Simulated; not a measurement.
# Cu5Ba, LDA with spin-orbit coupling: a self-consistent calculation at fixed positions

Program: an electronic-structure code (development build), plane waves with its own PAW datasets. The cell is a known structure type with other elements put in, at an estimated volume. It was generated, and needn't be a real material.

## Input

Lengths are in Å, energies in eV and positions fractional. Keys for the starting density, mixing and convergence are left out.

```yaml
crystal:
  lattice:
    - [5.220694, 0.0, 0.0]
    - [-2.610347, 4.521258, 0.0]
    - [0.0, 0.0, 4.239532]
  atoms:
    - { symbol: Cu, position: [0.5, 0.0, 0.5] }
    - { symbol: Cu, position: [0.5, 0.5, 0.5] }
    - { symbol: Cu, position: [0.0, 0.5, 0.5] }
    - { symbol: Ba, position: [0.0, 0.0, 0.0] }
    - { symbol: Cu, position: [0.3333, 0.6667, 0.0] }
    - { symbol: Cu, position: [0.6666, 0.3333, 0.0] }
kpoints:
  mp_grid: { grid: [4, 4, 4], shift: [0.0, 0.0, 0.0] }
magnetization:
  noncollinear: true
  spin_orbit: true
scf:
  occupations: { method: fermi_dirac }
hamiltonian:
  pseudopotentials: { kind: paw_fr }
  xc: lda
basis:
  ecutwfc: 420
```

## Result

- Free energy: -38564.0715 eV per cell, -6427.3452 eV per atom (its zero depends on the PAW datasets)
- Energy extrapolated to zero smearing: -38564.0337 eV per cell
- Valence electrons: 105
- k-points at the start of the run: 21
- Spin: spinor wavefunctions, with every site's spin moment under 0.01 μB

Electrons near each atom are the smooth valence density's integral over a sphere (radii in Å: Cu 1.40, Ba 1.40). The spheres may overlap, only waves up to 11 Å⁻¹ are summed, and the values aren't ionic charges.

| Atom | Electrons |
|---|---|
| Cu 1 | 18.60 |
| Cu 2 | 18.60 |
| Cu 3 | 18.60 |
| Ba 4 | 7.37 |
| Cu 5 | 18.60 |
| Cu 6 | 18.60 |

Long-wave Fourier components of the smooth valence density, as the integral over the cell of the density times exp(-iG·r), in electrons:

| h k l | d, Å | Re | Im |
|---|---|---|---|
| 0 1 0 | 4.521 | -27.6 | 0.00 |
| 1 0 0 | 4.521 | -27.6 | -0.01 |
| 1 -1 0 | 4.521 | -27.6 | -0.01 |
| 0 0 1 | 4.239 | -10.8 | 0.00 |
| 0 1 1 | 3.093 | 3.65 | 0.00 |
| 0 1 -1 | 3.093 | 3.65 | 0.00 |
| 1 0 1 | 3.093 | 3.65 | 0.00 |
| 1 0 -1 | 3.093 | 3.65 | 0.00 |
| 1 -1 1 | 3.093 | 3.65 | 0.00 |
| 1 -1 -1 | 3.093 | 3.65 | 0.00 |
| 1 1 0 | 2.610 | 16.1 | 0.01 |
| 1 -2 0 | 2.610 | 16.1 | 0.01 |
| 2 -1 0 | 2.610 | 16.1 | 0.02 |
| 0 2 0 | 2.261 | 26.5 | 0.00 |

This state isn't known to be the ground state.
